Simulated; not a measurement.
# Tl2Co2Hf2, a composed functional: a self-consistent calculation at fixed positions

Program: an electronic-structure code (development build), plane waves with its own PAW datasets. The cell is a known structure type with other elements put in, then strained and with its atoms displaced. It was generated, and needn't be a real material.

## Input

Lengths are in Å, energies in eV and positions fractional. Keys for the starting density, mixing and convergence are left out.

```yaml
crystal:
  lattice:
    - [3.601553, 0.001311, 0.026324]
    - [0.001311, 3.645347, -0.048302]
    - [0.058497, -0.107337, 8.014937]
  atoms:
    - { symbol: Tl, position: [0.99816, 0.519659, 0.615517] }
    - { symbol: Tl, position: [0.546765, 0.010956, 0.389535] }
    - { symbol: Co, position: [0.99587, 0.998916, 0.999496] }
    - { symbol: Co, position: [0.520263, 0.514268, 0.005846] }
    - { symbol: Hf, position: [0.011815, 0.508447, 0.277703] }
    - { symbol: Hf, position: [0.500374, 0.959888, 0.749307] }
kpoints:
  mp_grid: { grid: [5, 5, 3], shift: [0.0, 0.5, 0.5] }
magnetization:
  spin_polarized: false
scf:
  occupations: { method: fermi_dirac, width: 0.1256 }
  lower_state_search: "off"
hamiltonian:
  pseudopotentials: { kind: paw }
  xc: { exchange: r2scan, correlation: pbe }
basis:
  ecutwfc: 500
```

## Result

- Free energy: -64631.3207 eV per cell, -10771.8868 eV per atom (its zero depends on the PAW datasets)
- Energy extrapolated to zero smearing: -64631.1283 eV per cell
- Valence electrons: 112
- k-points at the start of the run: 38
- Spin: not polarised

Electrons near each atom are the smooth valence density's integral over a sphere (radii in Å: Tl 1.40, Co 1.39, Hf 1.40). The spheres may overlap, only waves up to 11 Å⁻¹ are summed, and the values aren't ionic charges.

| Atom | Electrons |
|---|---|
| Tl 1 | 11.77 |
| Tl 2 | 11.79 |
| Co 3 | 16.61 |
| Co 4 | 16.61 |
| Hf 5 | 24.21 |
| Hf 6 | 24.21 |

Long-wave Fourier components of the smooth valence density, as its integral over the cell times exp(-iG·r), in electrons:

| h k l | d, Å | Re | Im |
|---|---|---|---|
| 0 0 1 | 8.012 | 10.4 | 0.10 |
| 0 0 2 | 4.006 | -8.39 | 5.79 |
| 0 1 0 | 3.644 | -0.49 | 7.69 |
| 1 0 0 | 3.601 | 0.40 | 3.20 |
| 0 1 -1 | 3.351 | 7.65 | -26.1 |
| 1 0 1 | 3.303 | -3.06 | -25.8 |
| 0 1 1 | 3.284 | -1.56 | 27.4 |
| 1 0 -1 | 3.267 | -3.11 | 26.7 |
| 0 1 -2 | 2.732 | -1.03 | -11.2 |
| 1 0 2 | 2.698 | -0.37 | -2.00 |
| 0 0 3 | 2.671 | 38.1 | -3.62 |
| 0 1 2 | 2.661 | 0.97 | 3.53 |
| 1 0 -2 | 2.659 | 1.94 | 8.25 |
| 1 1 0 | 2.563 | -18.5 | -1.31 |

This state isn't known to be the ground state.
